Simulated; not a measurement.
# RuAu, r2SCAN: a self-consistent calculation at fixed positions

Program: an electronic-structure code (development build), plane waves with its own PAW datasets. The cell is a known structure type with other elements put in, at an estimated volume. It was generated, and needn't be a real material.

## Input

Lengths are in Å, energies in eV and positions fractional. Keys for the starting density, mixing and convergence are left out.

```yaml
crystal:
  lattice:
    - [0.0, 2.65727517, 2.65727517]
    - [2.65727517, 0.0, 2.65727517]
    - [2.65727517, 2.65727517, 0.0]
  atoms:
    - { symbol: Ru, position: [0.0, 0.0, 0.0] }
    - { symbol: Au, position: [0.25, 0.25, 0.25] }
kpoints:
  mp_grid: { grid: [6, 6, 6], shift: [0.0, 0.0, 0.0] }
magnetization:
  spin_polarized: false
scf:
  occupations: { method: fermi_dirac }
  lower_state_search: "off"
hamiltonian:
  pseudopotentials: { kind: paw }
  xc: r2scan
basis:
  ecutwfc: 500
```

## Result

- Free energy: -19049.5403 eV per cell, -9524.7702 eV per atom (its zero depends on the PAW datasets)
- Energy extrapolated to zero smearing: -19049.4805 eV per cell
- Valence electrons: 35
- k-points at the start of the run: 16
- Spin: not polarised

Electrons near each atom are the smooth valence density's integral over a sphere (radii in Å: Ru 1.40, Au 1.40). The spheres may overlap, only waves up to 11 Å⁻¹ are summed, and the values aren't ionic charges.

| Atom | Electrons |
|---|---|
| Ru 1 | 15.76 |
| Au 2 | 18.60 |

Long-wave Fourier components of the smooth valence density, as its integral over the cell times exp(-iG·r), in electrons:

| h k l | d, Å | Re | Im |
|---|---|---|---|
| 0 0 1 | 3.068 | 9.82 | -11.9 |
| 0 1 0 | 3.068 | 9.82 | -11.9 |
| 1 0 0 | 3.068 | 9.82 | -11.9 |
| 1 1 1 | 3.068 | 9.82 | 11.9 |
| 0 1 1 | 2.657 | -1.77 | 0.00 |
| 1 0 1 | 2.657 | -1.77 | 0.00 |
| 1 1 0 | 2.657 | -1.77 | 0.00 |
| 1 2 1 | 1.879 | 11.5 | 0.00 |
| 2 1 1 | 1.879 | 11.5 | 0.00 |
| 0 1 -1 | 1.879 | 11.5 | 0.00 |
| 1 0 -1 | 1.879 | 11.5 | 0.00 |
| 1 1 2 | 1.879 | 11.5 | 0.00 |
| 1 -1 0 | 1.879 | 11.5 | 0.00 |
| 0 1 2 | 1.602 | 3.67 | 4.41 |

This state isn't known to be the ground state.
